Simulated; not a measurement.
# Cr6Al24, a composed functional: a self-consistent calculation at fixed positions

Program: an electronic-structure code (development build), plane waves with its own PAW datasets. The cell is disordered. It was generated, and needn't be a real material.

## Input

Lengths are in Å, energies in eV and positions fractional. Keys for the starting density, mixing and convergence are left out.

```yaml
crystal:
  lattice:
    - [7.369999, 5.590434, -0.042249]
    - [-1.908069, 7.008704, 1.397972]
    - [0.242007, -4.473848, 6.738212]
  atoms:
    - { symbol: Cr, position: [0.347611, 0.129091, 0.119765] }
    - { symbol: Cr, position: [0.979905, 0.307992, 0.681665] }
    - { symbol: Cr, position: [0.687235, 0.273379, 0.521858] }
    - { symbol: Cr, position: [0.875007, 0.627782, 0.363133] }
    - { symbol: Al, position: [0.226666, 0.712209, 0.208321] }
    - { symbol: Al, position: [0.939434, 0.758996, 0.148308] }
    - { symbol: Cr, position: [0.867605, 0.244198, 0.18131] }
    - { symbol: Cr, position: [0.761356, 0.929805, 0.901064] }
    - { symbol: Al, position: [0.364317, 0.747109, 0.975547] }
    - { symbol: Al, position: [0.141067, 0.976236, 0.770424] }
    - { symbol: Al, position: [0.098191, 0.406927, 0.025338] }
    - { symbol: Al, position: [0.328946, 0.031355, 0.386345] }
    - { symbol: Al, position: [0.620219, 0.476819, 0.005312] }
    - { symbol: Al, position: [0.230878, 0.337144, 0.631737] }
    - { symbol: Al, position: [0.338113, 0.420693, 0.961854] }
    - { symbol: Al, position: [0.585686, 0.225604, 0.117275] }
    - { symbol: Al, position: [0.725889, 0.943629, 0.577167] }
    - { symbol: Al, position: [0.686481, 0.942241, 0.254354] }
    - { symbol: Al, position: [0.434068, 0.471535, 0.354631] }
    - { symbol: Al, position: [0.523224, 0.241742, 0.71407] }
    - { symbol: Al, position: [0.55134, 0.730631, 0.29238] }
    - { symbol: Al, position: [0.016381, 0.654705, 0.720124] }
    - { symbol: Al, position: [0.313371, 0.81413, 0.545531] }
    - { symbol: Al, position: [0.133045, 0.339268, 0.313113] }
    - { symbol: Al, position: [0.114234, 0.987399, 0.067002] }
    - { symbol: Al, position: [0.824463, 0.21039, 0.838048] }
    - { symbol: Al, position: [0.509696, 0.585823, 0.723665] }
    - { symbol: Al, position: [0.062885, 0.026056, 0.39181] }
    - { symbol: Al, position: [0.684132, 0.638939, 0.579952] }
    - { symbol: Al, position: [0.45395, 0.020154, 0.825995] }
kpoints:
  mp_grid: { grid: [2, 3, 3], shift: [0.5, 0.5, 0.5] }
magnetization:
  spin_polarized: false
scf:
  occupations: { method: fermi_dirac, width: 0.011 }
  lower_state_search: "off"
hamiltonian:
  pseudopotentials: { kind: paw }
  xc: { exchange: r2scan, correlation: pbesol }
basis:
  ecutwfc: 500
```

## Result

- Free energy: -33317.1978 eV per cell, -1110.5733 eV per atom (its zero depends on the PAW datasets)
- Energy extrapolated to zero smearing: -33317.1932 eV per cell
- Valence electrons: 156
- k-points at the start of the run: 9
- Spin: not polarised

Electrons near each atom are the smooth valence density's integral over a sphere (radii in Å: Cr 1.40, Al 1.40). The spheres may overlap, only waves up to 11 Å⁻¹ are summed, and the values aren't ionic charges.

| Atom | Electrons |
|---|---|
| Cr 1 | 13.55 |
| Cr 2 | 13.36 |
| Cr 3 | 13.49 |
| Cr 4 | 13.32 |
| Al 5 | 2.77 |
| Al 6 | 2.44 |
| Cr 7 | 13.37 |
| Cr 8 | 13.35 |
| Al 9 | 2.52 |
| Al 10 | 2.25 |
| Al 11 | 2.38 |
| Al 12 | 2.62 |
| Al 13 | 2.59 |
| Al 14 | 2.50 |
| Al 15 | 2.61 |
| Al 16 | 2.66 |
| Al 17 | 2.63 |
| Al 18 | 2.37 |
| Al 19 | 2.45 |
| Al 20 | 2.63 |
| Al 21 | 2.50 |
| Al 22 | 2.07 |
| Al 23 | 2.61 |
| Al 24 | 2.49 |
| Al 25 | 2.53 |
| Al 26 | 2.43 |
| Al 27 | 2.52 |
| Al 28 | 2.46 |
| Al 29 | 2.36 |
| Al 30 | 2.41 |

Long-wave Fourier components of the smooth valence density, as its integral over the cell times exp(-iG·r), in electrons:

| h k l | d, Å | Re | Im |
|---|---|---|---|
| 1 0 0 | 8.425 | 12.4 | 26.7 |
| 0 0 1 | 7.344 | 0.53 | -9.33 |
| 0 1 0 | 6.580 | 6.74 | -29.0 |
| 1 0 -1 | 6.202 | -2.31 | -11.7 |
| 1 1 -1 | 6.113 | -2.45 | 3.35 |
| 1 1 0 | 6.087 | -7.39 | -6.70 |
| 0 1 -1 | 5.823 | 20.1 | -0.42 |
| 1 0 1 | 5.047 | -9.26 | -11.3 |
| 1 -1 0 | 4.594 | -12.5 | 0.04 |
| 2 1 -1 | 4.377 | 1.49 | 20.7 |
| 0 1 1 | 4.312 | 21.0 | 2.87 |
| 2 0 0 | 4.212 | -12.3 | 24.5 |
| 2 1 0 | 4.114 | -15.0 | -2.17 |
| 1 -1 1 | 4.069 | -9.06 | 12.1 |

This state isn't known to be the ground state.
